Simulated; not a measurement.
# Cu2Al2S4, LDA +U: a self-consistent calculation at fixed positions

Program: an electronic-structure code (development build), plane waves with its own PAW datasets. The cell matches entry 9009930 of the Crystallography Open Database, at 0.971 times its volume per atom.

## Input

Lengths are in Å, energies in eV and positions fractional. Keys for the starting density, mixing and convergence are left out.

```yaml
crystal:
  lattice:
    - [0.0, 5.281181, 0.0]
    - [5.281181, 0.0, 0.0]
    - [2.640591, 2.640591, -5.170678]
  atoms:
    - { symbol: Cu, position: [0.0, 0.0, 0.0] }
    - { symbol: Cu, position: [0.75, 0.25, 0.5] }
    - { symbol: Al, position: [0.5, 0.5, 0.0] }
    - { symbol: Al, position: [0.25, 0.75, 0.5] }
    - { symbol: S, position: [0.375, 0.393, 0.75] }
    - { symbol: S, position: [0.607, 0.125, 0.25] }
    - { symbol: S, position: [0.875, 0.857, 0.75] }
    - { symbol: S, position: [0.143, 0.625, 0.25] }
kpoints:
  mp_grid: { grid: [4, 4, 4], shift: [0.0, 0.0, 0.0] }
magnetization:
  spin_polarized: false
scf:
  occupations: { method: tetrahedron }
hamiltonian:
  pseudopotentials: { kind: paw }
  xc: lda
  hubbard:
    projectors: all-electron-ortho-atomic
    sites: [{ species: Cu, l: d, u_eff: 2.1 }, { species: S, l: p, u_eff: 0.0 }]
    v: [{ species: [Cu, S], l: [d, p], v: 1.14, r_cut: 2.793 }]
basis:
  ecutwfc: 420
```

## Result

- Free energy: -17621.6627 eV per cell, -2202.7078 eV per atom (its zero depends on the PAW datasets)
- Valence electrons: 68
- k-points at the start of the run: 13
- Spin: not polarised

Electrons near each atom are the smooth valence density's integral over a sphere (radii in Å: Cu 1.40, Al 1.40, S 1.32). The spheres may overlap, only waves up to 11 Å⁻¹ are summed, and the values aren't ionic charges.

| Atom | Electrons |
|---|---|
| Cu 1 | 18.76 |
| Cu 2 | 18.76 |
| Al 3 | 2.73 |
| Al 4 | 2.73 |
| S 5 | 5.56 |
| S 6 | 5.56 |
| S 7 | 5.56 |
| S 8 | 5.56 |

Long-wave Fourier components of the smooth valence density, as its integral over the cell times exp(-iG·r), in electrons:

| h k l | d, Å | Re | Im |
|---|---|---|---|
| 0 1 0 | 4.703 | 14.7 | -14.7 |
| 0 1 1 | 4.703 | 14.7 | 14.7 |
| 1 0 0 | 4.703 | 14.7 | 14.7 |
| 1 0 1 | 4.703 | 14.7 | -14.7 |
| 1 1 2 | 3.027 | 30.3 | -10.7 |
| 1 1 0 | 3.027 | 30.3 | 10.7 |
| 1 -1 1 | 3.027 | 30.3 | 10.7 |
| 1 -1 -1 | 3.027 | 30.3 | -10.7 |
| 0 1 2 | 2.887 | 14.4 | -14.4 |
| 1 0 2 | 2.887 | 14.4 | 14.4 |
| 0 1 -1 | 2.887 | 14.4 | 14.4 |
| 1 0 -1 | 2.887 | 14.4 | -14.4 |
| 0 2 1 | 2.641 | 19.9 | 0.00 |
| 2 0 1 | 2.641 | 19.9 | 0.00 |

This state isn't known to be the ground state.
